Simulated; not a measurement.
# Sm2Cl2O4H4, PBE: a self-consistent calculation at fixed positions

Program: an electronic-structure code (development build), plane waves with its own PAW datasets. The cell is a known structure type with other elements put in, then strained and with its atoms displaced. It was generated, and needn't be a real material.

## Input

Lengths are in Å, energies in eV and positions fractional. Keys for the starting density, mixing and convergence are left out.

```yaml
crystal:
  lattice:
    - [6.335167, -0.010651, 0.044178]
    - [-0.006083, 3.672646, -0.011736]
    - [-1.736709, -0.017996, 6.469177]
  atoms:
    - { symbol: Sm, position: [0.251812, 0.228434, 0.078315] }
    - { symbol: Sm, position: [0.724525, 0.732987, 0.90111] }
    - { symbol: Cl, position: [0.23175, 0.740199, 0.409777] }
    - { symbol: Cl, position: [0.784668, 0.301846, 0.587255] }
    - { symbol: O, position: [0.110046, 0.747743, 0.911355] }
    - { symbol: O, position: [0.892362, 0.229662, 0.095705] }
    - { symbol: H, position: [0.115473, 0.723079, 0.770334] }
    - { symbol: H, position: [0.867366, 0.234931, 0.210686] }
    - { symbol: O, position: [0.534102, 0.775846, 0.143815] }
    - { symbol: O, position: [0.443842, 0.271951, 0.846184] }
    - { symbol: H, position: [0.640402, 0.756923, 0.301418] }
    - { symbol: H, position: [0.328091, 0.261439, 0.695563] }
kpoints:
  mp_grid: { grid: [3, 5, 3], shift: [0.0, 0.5, 0.5] }
magnetization:
  spin_polarized: false
scf:
  occupations: { method: fermi_dirac }
  lower_state_search: "off"
hamiltonian:
  pseudopotentials: { kind: paw }
  xc: pbe
basis:
  ecutwfc: 420
```

## Result

- Free energy: -20983.8685 eV per cell, -1748.6557 eV per atom (its zero depends on the PAW datasets)
- Energy extrapolated to zero smearing: -20983.1594 eV per cell
- Valence electrons: 74
- k-points at the start of the run: 23
- Spin: not polarised

Electrons near each atom are the smooth valence density's integral over a sphere (radii in Å: Sm 1.40, Cl 1.28, O 0.95, H 0.66). The spheres may overlap, only waves up to 11 Å⁻¹ are summed, and the values aren't ionic charges.

| Atom | Electrons |
|---|---|
| Sm 1 | 13.85 |
| Sm 2 | 13.73 |
| Cl 3 | 6.23 |
| Cl 4 | 6.24 |
| O 5 | 5.95 |
| O 6 | 6.06 |
| H 7 | 1.07 |
| H 8 | 1.51 |
| O 9 | 5.76 |
| O 10 | 5.78 |
| H 11 | 0.76 |
| H 12 | 0.79 |

Long-wave Fourier components of the smooth valence density, as its integral over the cell times exp(-iG·r), in electrons:

| h k l | d, Å | Re | Im |
|---|---|---|---|
| 0 0 1 | 6.481 | 28.6 | 1.36 |
| 1 0 0 | 6.130 | -2.12 | -1.13 |
| 1 0 -1 | 5.150 | 8.44 | -0.47 |
| 1 0 1 | 3.980 | -10.3 | -1.94 |
| 0 1 0 | 3.673 | -0.80 | 0.26 |
| 0 0 2 | 3.240 | 10.9 | 0.62 |
| 1 0 -2 | 3.220 | 7.00 | -0.37 |
| 0 1 -1 | 3.204 | 5.41 | 2.98 |
| 0 1 1 | 3.187 | -1.18 | -3.82 |
| 1 -1 0 | 3.157 | 7.49 | -0.26 |
| 1 1 0 | 3.144 | -7.26 | -4.09 |
| 2 0 -1 | 3.089 | -4.15 | -1.10 |
| 2 0 0 | 3.065 | -14.9 | -0.85 |
| 1 1 -1 | 2.991 | -6.13 | -0.38 |

This state isn't known to be the ground state.
